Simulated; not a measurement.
# NiTe2, a composed functional: a self-consistent calculation at fixed positions

Program: an electronic-structure code (development build), plane waves with its own PAW datasets. The cell is a known structure type with other elements put in, at an estimated volume. It was generated, and needn't be a real material.

## Input

Lengths are in Å, energies in eV and positions fractional. Keys for the starting density, mixing and convergence are left out.

```yaml
crystal:
  lattice:
    - [1.95545713, 3.38695102, 0.0]
    - [-1.95545713, 3.38695102, 0.0]
    - [0.0, 0.0, 5.07309235]
  atoms:
    - { symbol: Ni, position: [0.0, 0.0, 0.0] }
    - { symbol: Te, position: [0.3333, 0.3334, 0.25] }
    - { symbol: Te, position: [0.6667, 0.6666, 0.75] }
kpoints:
  mp_grid: { grid: [5, 5, 4], shift: [0.0, 0.0, 0.5] }
magnetization:
  spin_polarized: false
scf:
  occupations: { method: fermi_dirac, width: 0.0332 }
  lower_state_search: "off"
hamiltonian:
  pseudopotentials: { kind: paw }
  xc: { exchange: r2scan, correlation: pbesol }
basis:
  ecutwfc: 500
```

## Result

- Free energy: -19859.0219 eV per cell, -6619.6740 eV per atom (its zero depends on the PAW datasets)
- Energy extrapolated to zero smearing: -19859.0191 eV per cell
- Valence electrons: 50
- k-points at the start of the run: 30
- Spin: not polarised

Electrons near each atom are the smooth valence density's integral over a sphere (radii in Å: Ni 1.38, Te 1.40). The spheres may overlap, only waves up to 11 Å⁻¹ are summed, and the values aren't ionic charges.

| Atom | Electrons |
|---|---|
| Ni 1 | 17.84 |
| Te 2 | 14.15 |
| Te 3 | 14.15 |

Long-wave Fourier components of the smooth valence density, as its integral over the cell times exp(-iG·r), in electrons:

| h k l | d, Å | Re | Im |
|---|---|---|---|
| 0 0 1 | 5.073 | 16.1 | 0.00 |
| 0 1 0 | 3.387 | 4.09 | 0.00 |
| 1 0 0 | 3.387 | 4.10 | 0.00 |
| 1 1 0 | 3.387 | 4.10 | 0.00 |
| 0 1 1 | 2.817 | -2.12 | 0.00 |
| 0 1 -1 | 2.817 | 28.5 | 0.00 |
| 1 0 1 | 2.817 | -2.13 | 0.00 |
| 1 0 -1 | 2.817 | 28.5 | 0.00 |
| 1 1 1 | 2.817 | 28.5 | 0.00 |
| 1 1 -1 | 2.817 | -2.13 | 0.00 |
| 0 0 2 | 2.537 | -3.50 | 0.00 |
| 0 1 2 | 2.030 | 16.7 | 0.00 |
| 0 1 -2 | 2.030 | 16.7 | 0.00 |
| 1 0 2 | 2.030 | 16.7 | 0.00 |

This state isn't known to be the ground state.
